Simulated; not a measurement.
# Sb3Tm, r2SCAN: a self-consistent calculation at fixed positions

Program: an electronic-structure code (development build), plane waves with its own PAW datasets. The cell is a known structure type with other elements put in, at an estimated volume. It was generated, and needn't be a real material.

## Input

Lengths are in Å, energies in eV and positions fractional. Keys for the starting density, mixing and convergence are left out.

```yaml
crystal:
  lattice:
    - [4.749086, 0.0, 0.0]
    - [0.0, 4.749086, 0.0]
    - [0.0, 0.0, 4.749086]
  atoms:
    - { symbol: Sb, position: [0.0, 0.5, 0.5] }
    - { symbol: Sb, position: [0.5, 0.0, 0.5] }
    - { symbol: Sb, position: [0.5, 0.5, 0.0] }
    - { symbol: Tm, position: [0.0, 0.0, 0.0] }
kpoints:
  mp_grid: { grid: [4, 4, 4], shift: [0.5, 0.5, 0.5] }
magnetization:
  spin_polarized: false
scf:
  occupations: { method: fermi_dirac }
  lower_state_search: standard
hamiltonian:
  pseudopotentials: { kind: paw }
  xc: r2scan
basis:
  ecutwfc: 500
```

## Result

- Free energy: -32421.1425 eV per cell, -8105.2856 eV per atom (its zero depends on the PAW datasets)
- Energy extrapolated to zero smearing: -32421.0066 eV per cell
- Valence electrons: 68
- k-points at the start of the run: 4
- Spin: not polarised

Electrons near each atom are the smooth valence density's integral over a sphere (radii in Å: Sb 1.40, Tm 1.40). The spheres may overlap, only waves up to 11 Å⁻¹ are summed, and the values aren't ionic charges.

| Atom | Electrons |
|---|---|
| Sb 1 | 13.04 |
| Sb 2 | 13.04 |
| Sb 3 | 13.04 |
| Tm 4 | 20.87 |

Long-wave Fourier components of the smooth valence density, as its integral over the cell times exp(-iG·r), in electrons:

| h k l | d, Å | Re | Im |
|---|---|---|---|
| 0 0 1 | 4.749 | 7.41 | 0.00 |
| 0 1 0 | 4.749 | 7.41 | 0.00 |
| 1 0 0 | 4.749 | 7.41 | 0.00 |
| 0 1 1 | 3.358 | 7.00 | 0.00 |
| 0 1 -1 | 3.358 | 7.00 | 0.00 |
| 1 0 1 | 3.358 | 7.00 | 0.00 |
| 1 0 -1 | 3.358 | 7.00 | 0.00 |
| 1 1 0 | 3.358 | 7.00 | 0.00 |
| 1 -1 0 | 3.358 | 7.00 | 0.00 |
| 1 1 1 | 2.742 | 39.5 | 0.00 |
| 1 1 -1 | 2.742 | 39.5 | 0.00 |
| 1 -1 1 | 2.742 | 39.5 | 0.00 |
| 1 -1 -1 | 2.742 | 39.5 | 0.00 |
| 0 0 2 | 2.374 | 34.8 | 0.00 |

This state isn't known to be the ground state.
